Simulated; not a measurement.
# O2AgCu, a composed functional: a self-consistent calculation at fixed positions

Program: an electronic-structure code (development build), plane waves with its own PAW datasets. The cell is strained, with displaced atoms. It was generated, and needn't be a real material.

## Input

Lengths are in Å, energies in eV and positions fractional. Keys for the starting density, mixing and convergence are left out.

```yaml
crystal:
  lattice:
    - [-0.001638, 2.864151, 0.017444]
    - [3.067954, -1.433847, 0.018375]
    - [1.781218, -0.035749, -5.758357]
  atoms:
    - { symbol: O, position: [0.123675, 0.302403, 0.281986] }
    - { symbol: O, position: [0.833792, 0.73342, 0.704404] }
    - { symbol: Ag, position: [0.969853, 0.988778, 0.996959] }
    - { symbol: Cu, position: [0.538998, 0.056252, 0.464147] }
kpoints:
  mp_grid: { grid: [7, 6, 3], shift: [0.5, 0.0, 0.0] }
magnetization:
  spin_polarized: false
scf:
  occupations: { method: fermi_dirac }
  lower_state_search: "off"
hamiltonian:
  pseudopotentials: { kind: paw }
  xc: { exchange: b88, correlation: lda }
basis:
  ecutwfc: 420
```

## Result

- Free energy: -15476.9559 eV per cell, -3869.2390 eV per atom (its zero depends on the PAW datasets)
- Energy extrapolated to zero smearing: -15476.9287 eV per cell
- Valence electrons: 50
- k-points at the start of the run: 64
- Spin: not polarised

Electrons near each atom are the smooth valence density's integral over a sphere (radii in Å: O 0.95, Ag 1.40, Cu 1.40). The spheres may overlap, only waves up to 11 Å⁻¹ are summed, and the values aren't ionic charges.

| Atom | Electrons |
|---|---|
| O 1 | 5.68 |
| O 2 | 5.53 |
| Ag 3 | 17.99 |
| Cu 4 | 19.19 |

Long-wave Fourier components of the smooth valence density, as the integral over the cell of the density times exp(-iG·r), in electrons:

| h k l | d, Å | Re | Im |
|---|---|---|---|
| 0 0 1 | 5.774 | -2.87 | -3.64 |
| 0 1 1 | 2.988 | -9.59 | 3.52 |
| 0 1 0 | 2.938 | 23.9 | -3.87 |
| 0 0 2 | 2.887 | 17.4 | 5.98 |
| 1 0 0 | 2.577 | 2.76 | 5.97 |
| 1 -1 0 | 2.572 | 2.63 | 1.15 |
| 1 -1 -1 | 2.479 | 17.0 | -1.85 |
| 1 0 1 | 2.461 | 16.7 | 0.70 |
| 0 1 2 | 2.439 | 28.4 | 2.31 |
| 0 1 -1 | 2.359 | 6.78 | 6.39 |
| 1 0 -1 | 2.259 | 25.0 | -3.56 |
| 1 -1 1 | 2.239 | 25.2 | 6.54 |
| 1 -1 -2 | 2.066 | -3.45 | 4.39 |
| 1 0 2 | 2.043 | -3.89 | -0.60 |

This state isn't known to be the ground state.
